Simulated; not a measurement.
# FeF6Rb2Na, r2SCAN: a self-consistent calculation at fixed positions

Program: an electronic-structure code (development build), plane waves with its own PAW datasets. The cell is strained, with displaced atoms. It was generated, and needn't be a real material.

## Input

Lengths are in Å, energies in eV and positions fractional. Keys for the starting density, mixing and convergence are left out.

```yaml
crystal:
  lattice:
    - [-0.109844, 4.353923, 4.231261]
    - [4.38616, 0.003436, 4.11798]
    - [4.452705, 4.307188, -0.063109]
  atoms:
    - { symbol: Fe, position: [0.99828, 0.99774, 0.01347] }
    - { symbol: F, position: [0.761463, 0.238326, 0.233655] }
    - { symbol: F, position: [0.233594, 0.793215, 0.20982] }
    - { symbol: F, position: [0.226844, 0.770448, 0.757105] }
    - { symbol: F, position: [0.758178, 0.224651, 0.794559] }
    - { symbol: F, position: [0.226595, 0.215546, 0.78694] }
    - { symbol: F, position: [0.79315, 0.768756, 0.225894] }
    - { symbol: Rb, position: [0.253214, 0.266969, 0.261323] }
    - { symbol: Rb, position: [0.763589, 0.759388, 0.7312] }
    - { symbol: Na, position: [0.493038, 0.488346, 0.49579] }
kpoints:
  mp_grid: { grid: [4, 4, 4], shift: [0.5, 0.0, 0.5] }
magnetization:
  spin_polarized: false
scf:
  occupations: { method: gaussian, width: 0.2575 }
  lower_state_search: "off"
hamiltonian:
  pseudopotentials: { kind: paw }
  xc: r2scan
basis:
  ecutwfc: 500
```

## Result

- Free energy: -17398.3018 eV per cell, -1739.8302 eV per atom (its zero depends on the PAW datasets)
- Energy extrapolated to zero smearing: -17398.1755 eV per cell
- Valence electrons: 85
- k-points at the start of the run: 32
- Spin: not polarised

Electrons near each atom are the smooth valence density's integral over a sphere (radii in Å: Fe 1.40, F 0.96, Rb 1.40, Na 1.40). The spheres may overlap, only waves up to 11 Å⁻¹ are summed, and the values aren't ionic charges.

| Atom | Electrons |
|---|---|
| Fe 1 | 16.22 |
| F 2 | 6.70 |
| F 3 | 6.73 |
| F 4 | 6.68 |
| F 5 | 6.70 |
| F 6 | 6.73 |
| F 7 | 6.74 |
| Rb 8 | 7.46 |
| Rb 9 | 7.46 |
| Na 10 | 8.29 |

Long-wave Fourier components of the smooth valence density, as its integral over the cell times exp(-iG·r), in electrons:

| h k l | d, Å | Re | Im |
|---|---|---|---|
| 1 0 0 | 5.106 | 11.5 | -0.31 |
| 0 0 1 | 5.033 | 11.5 | -1.44 |
| 1 1 1 | 4.938 | 11.9 | -2.16 |
| 0 1 0 | 4.930 | 11.8 | -0.45 |
| 0 1 1 | 4.471 | 21.5 | -0.27 |
| 1 0 1 | 4.329 | 22.0 | -0.69 |
| 1 1 0 | 4.203 | 22.2 | 2.66 |
| 1 0 -1 | 3.127 | 16.4 | 1.13 |
| 1 -1 0 | 3.125 | 16.3 | -2.83 |
| 1 1 2 | 3.095 | 16.1 | -2.45 |
| 2 1 1 | 3.033 | 16.2 | 1.52 |
| 1 2 1 | 3.002 | 15.5 | -1.86 |
| 0 1 -1 | 2.998 | 17.0 | -0.60 |
| 1 -1 -1 | 2.714 | 2.84 | 0.95 |

This state isn't known to be the ground state.
